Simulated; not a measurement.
# La2Ni2Sb2H2, PBE0: a self-consistent calculation at fixed positions

Program: an electronic-structure code (development build), plane waves with its own PAW datasets. The cell is a known structure type with other elements put in, at an estimated volume. It was generated, and needn't be a real material.

## Input

Lengths are in Å, energies in eV and positions fractional. Keys for the starting density, mixing and convergence are left out.

```yaml
crystal:
  lattice:
    - [4.366997, 0.0, 0.0]
    - [0.0, 4.366997, 0.0]
    - [0.0, 0.0, 8.472663]
  atoms:
    - { symbol: La, position: [0.25, 0.25, 0.15473] }
    - { symbol: La, position: [0.75, 0.75, 0.84527] }
    - { symbol: Ni, position: [0.75, 0.25, 0.5] }
    - { symbol: Ni, position: [0.25, 0.75, 0.5] }
    - { symbol: Sb, position: [0.25, 0.25, 0.65441] }
    - { symbol: Sb, position: [0.75, 0.75, 0.34559] }
    - { symbol: H, position: [0.75, 0.25, 0.0] }
    - { symbol: H, position: [0.25, 0.75, 0.0] }
kpoints:
  mp_grid: { grid: [3, 3, 1], shift: [0, 0, 0] }
magnetization:
  spin_polarized: false
scf:
  occupations: { method: fermi_dirac }
hamiltonian:
  pseudopotentials: { kind: paw }
  xc: pbe0
basis:
  ecutwfc: 420
```

## Result

The hybrid ran on the mesh above. Its free energy and density were then corrected to a 4×4×2 mesh, by adding the change that a PBE run showed between the two meshes.

- Free energy: -37196.0682 eV per cell, -4649.5085 eV per atom (its zero depends on the PAW datasets)
- Valence electrons: 90
- k-points at the start of the run: 3
- Spin: not polarised

Electrons near each atom are the smooth valence density's integral over a sphere (radii in Å: La 1.40, Ni 1.38, Sb 1.40, H 0.66). The spheres may overlap, only waves up to 11 Å⁻¹ are summed, and the values aren't ionic charges.

| Atom | Electrons |
|---|---|
| La 1 | 8.05 |
| La 2 | 8.05 |
| Ni 3 | 17.73 |
| Ni 4 | 17.73 |
| Sb 5 | 13.25 |
| Sb 6 | 13.25 |
| H 7 | 0.64 |
| H 8 | 0.64 |

Long-wave Fourier components of the smooth valence density, as its integral over the cell times exp(-iG·r), in electrons:

| h k l | d, Å | Re | Im |
|---|---|---|---|
| 0 0 1 | 8.473 | -37.9 | 0.00 |
| 0 0 2 | 4.236 | 20.2 | 0.00 |
| 0 1 1 | 3.882 | 8.33 | 0.00 |
| 0 1 -1 | 3.882 | -8.33 | 0.00 |
| 1 0 1 | 3.882 | 8.33 | 0.00 |
| 1 0 -1 | 3.882 | -8.33 | 0.00 |
| 1 1 0 | 3.088 | 2.90 | 0.00 |
| 1 -1 0 | 3.088 | -2.90 | 0.00 |
| 0 1 2 | 3.041 | -24.0 | 0.00 |
| 0 1 -2 | 3.041 | 24.0 | 0.00 |
| 1 0 2 | 3.041 | -24.0 | 0.00 |
| 1 0 -2 | 3.041 | 24.0 | 0.00 |
| 1 1 1 | 2.901 | -20.0 | 0.00 |
| 1 1 -1 | 2.901 | -20.0 | 0.00 |

This state isn't known to be the ground state.
